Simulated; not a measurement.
# Bi2, r2SCAN: a self-consistent calculation at fixed positions

Program: an electronic-structure code (development build), plane waves with its own PAW datasets. The cell matches entry 9009658 of the Crystallography Open Database, at 1.032 times its volume per atom.

## Input

Lengths are in Å, energies in eV and positions fractional. Keys for the starting density, mixing and convergence are left out.

```yaml
crystal:
  lattice:
    - [2.29689547, 1.32611608, 3.99556739]
    - [-2.29689547, 1.32611608, 3.99556739]
    - [0.0, -2.65222206, 3.99556739]
  atoms:
    - { symbol: Bi, position: [0.23389, 0.23389, 0.23389] }
    - { symbol: Bi, position: [0.76611, 0.76611, 0.76611] }
kpoints:
  mp_grid: { grid: [5, 5, 5], shift: [0.5, 0.5, 0.5] }
magnetization:
  spin_polarized: false
scf:
  occupations: { method: fermi_dirac }
hamiltonian:
  pseudopotentials: { kind: paw }
  xc: r2scan
basis:
  ecutwfc: 500
```

## Result

- Free energy: -24822.1519 eV per cell, -12411.0760 eV per atom (its zero depends on the PAW datasets)
- Energy extrapolated to zero smearing: -24822.1500 eV per cell
- Valence electrons: 30
- k-points at the start of the run: 19
- Spin: not polarised

Electrons near each atom are the smooth valence density's integral over a sphere (radii in Å: Bi 1.40). The spheres may overlap, only waves up to 11 Å⁻¹ are summed, and the values aren't ionic charges.

| Atom | Electrons |
|---|---|
| Bi 1 | 12.79 |
| Bi 2 | 12.79 |

Long-wave Fourier components of the smooth valence density, as its integral over the cell times exp(-iG·r), in electrons:

| h k l | d, Å | Re | Im |
|---|---|---|---|
| 1 1 1 | 3.996 | -6.09 | 0.00 |
| 0 1 0 | 3.776 | 1.98 | 0.00 |
| 1 0 0 | 3.776 | 1.98 | 0.00 |
| 0 0 1 | 3.776 | 1.98 | 0.00 |
| 1 0 1 | 3.315 | -17.1 | 0.00 |
| 0 1 1 | 3.315 | -17.1 | 0.00 |
| 1 1 0 | 3.315 | -17.1 | 0.00 |
| 1 1 2 | 2.394 | 10.9 | 0.00 |
| 1 2 1 | 2.394 | 10.9 | 0.00 |
| 2 1 1 | 2.394 | 10.9 | 0.00 |
| 1 -1 0 | 2.297 | 11.1 | 0.00 |
| 0 1 -1 | 2.297 | 11.1 | 0.00 |
| 1 0 -1 | 2.297 | 11.1 | 0.00 |
| 2 1 2 | 2.053 | 4.42 | 0.00 |

This state isn't known to be the ground state.
